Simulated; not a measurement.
# YKSe2, PBE: a self-consistent calculation at fixed positions

Program: an electronic-structure code (development build), plane waves with its own PAW datasets. The cell is a known structure type with other elements put in, then strained and with its atoms displaced. It was generated, and needn't be a real material.

## Input

Lengths are in Å, energies in eV and positions fractional. Keys for the starting density, mixing and convergence are left out.

```yaml
crystal:
  lattice:
    - [3.904393, 0.002039, 0.138075]
    - [-1.950431, 3.483224, 0.01297]
    - [0.249274, -2.151062, 7.573764]
  atoms:
    - { symbol: "Y", position: [0.534664, 0.042727, 0.495245] }
    - { symbol: K, position: [0.023585, 0.999989, 0.006482] }
    - { symbol: Se, position: [0.25572, 0.469142, 0.697375] }
    - { symbol: Se, position: [0.80336, 0.548386, 0.298747] }
kpoints:
  mp_grid: { grid: [5, 5, 3], shift: [0.5, 0.0, 0.5] }
magnetization:
  spin_polarized: false
scf:
  occupations: { method: fermi_dirac }
  lower_state_search: "off"
hamiltonian:
  pseudopotentials: { kind: paw }
  xc: pbe
basis:
  ecutwfc: 420
```

## Result

- Free energy: -16331.1370 eV per cell, -4082.7843 eV per atom (its zero depends on the PAW datasets)
- Energy extrapolated to zero smearing: -16331.1370 eV per cell
- Valence electrons: 52
- k-points at the start of the run: 38
- Spin: not polarised

Electrons near each atom are the smooth valence density's integral over a sphere (radii in Å: Y 1.40, K 1.40, Se 1.40). The spheres may overlap, only waves up to 11 Å⁻¹ are summed, and the values aren't ionic charges.

| Atom | Electrons |
|---|---|
| Y 1 | 9.02 |
| K 2 | 7.88 |
| Se 3 | 15.21 |
| Se 4 | 15.24 |

Long-wave Fourier components of the smooth valence density, as its integral over the cell times exp(-iG·r), in electrons:

| h k l | d, Å | Re | Im |
|---|---|---|---|
| 0 0 1 | 7.609 | -11.0 | -0.71 |
| 0 0 2 | 3.804 | -7.60 | -0.59 |
| 0 1 -1 | 3.418 | 1.55 | 1.89 |
| 1 0 0 | 3.403 | 3.21 | -0.18 |
| 0 1 0 | 3.374 | -11.5 | -0.34 |
| 1 -1 0 | 3.348 | 1.94 | -1.44 |
| 1 -1 1 | 3.295 | -11.4 | 2.13 |
| 1 0 -1 | 3.187 | -11.3 | 2.46 |
| 1 0 1 | 3.031 | 29.7 | -5.36 |
| 0 1 -2 | 2.913 | 29.5 | -2.81 |
| 1 -1 -1 | 2.876 | 29.1 | -3.20 |
| 0 1 1 | 2.832 | 11.3 | 0.51 |
| 1 -1 2 | 2.778 | 10.4 | -2.74 |
| 1 0 -2 | 2.626 | 9.24 | -1.02 |

This state isn't known to be the ground state.
